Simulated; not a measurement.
# Co3Ga2Dy, r2SCAN: a self-consistent calculation at fixed positions

Program: an electronic-structure code (development build), plane waves with its own PAW datasets. The cell is a known structure type with other elements put in, at an estimated volume. It was generated, and needn't be a real material.

## Input

Lengths are in Å, energies in eV and positions fractional. Keys for the starting density, mixing and convergence are left out.

```yaml
crystal:
  lattice:
    - [5.511564, 0.0, 0.0]
    - [-2.755782, 4.773156, 0.0]
    - [0.0, 0.0, 3.269941]
  atoms:
    - { symbol: Co, position: [0.5, 0.0, 0.5] }
    - { symbol: Co, position: [0.5, 0.5, 0.5] }
    - { symbol: Co, position: [0.0, 0.5, 0.5] }
    - { symbol: Ga, position: [0.3333, 0.6667, 0.0] }
    - { symbol: Ga, position: [0.6666, 0.3333, 0.0] }
    - { symbol: Dy, position: [0.0, 0.0, 0.0] }
kpoints:
  mp_grid: { grid: [4, 4, 6], shift: [0.0, 0.0, 0.0] }
magnetization:
  spin_polarized: false
scf:
  occupations: { method: gaussian, width: 0.2175 }
hamiltonian:
  pseudopotentials: { kind: paw }
  xc: r2scan
basis:
  ecutwfc: 500
```

## Result

- Free energy: -33589.0025 eV per cell, -5598.1671 eV per atom (its zero depends on the PAW datasets)
- Energy extrapolated to zero smearing: -33588.8503 eV per cell
- Valence electrons: 97
- k-points at the start of the run: 52 (the crystal's symmetry wasn't imposed)
- Spin: not polarised

Electrons near each atom are the smooth valence density's integral over a sphere (radii in Å: Co 1.39, Ga 1.40, Dy 1.40). The spheres may overlap, only waves up to 11 Å⁻¹ are summed, and the values aren't ionic charges.

| Atom | Electrons |
|---|---|
| Co 1 | 17.00 |
| Co 2 | 17.00 |
| Co 3 | 17.00 |
| Ga 4 | 12.82 |
| Ga 5 | 12.82 |
| Dy 6 | 17.79 |

Long-wave Fourier components of the smooth valence density, as its integral over the cell times exp(-iG·r), in electrons:

| h k l | d, Å | Re | Im |
|---|---|---|---|
| 0 1 0 | 4.773 | -9.91 | 0.00 |
| 1 0 0 | 4.773 | -9.91 | 0.00 |
| 1 -1 0 | 4.773 | -9.91 | 0.00 |
| 0 0 1 | 3.270 | -7.19 | 0.00 |
| 1 1 0 | 2.756 | 17.0 | 0.01 |
| 1 -2 0 | 2.756 | 17.0 | 0.01 |
| 2 -1 0 | 2.756 | 17.0 | 0.01 |
| 0 1 1 | 2.698 | 15.0 | 0.00 |
| 0 1 -1 | 2.698 | 15.0 | 0.00 |
| 1 0 1 | 2.698 | 15.0 | 0.00 |
| 1 0 -1 | 2.698 | 15.0 | 0.00 |
| 1 -1 1 | 2.698 | 15.0 | 0.00 |
| 1 -1 -1 | 2.698 | 15.0 | 0.00 |
| 0 2 0 | 2.387 | 35.4 | 0.00 |

This state isn't known to be the ground state.
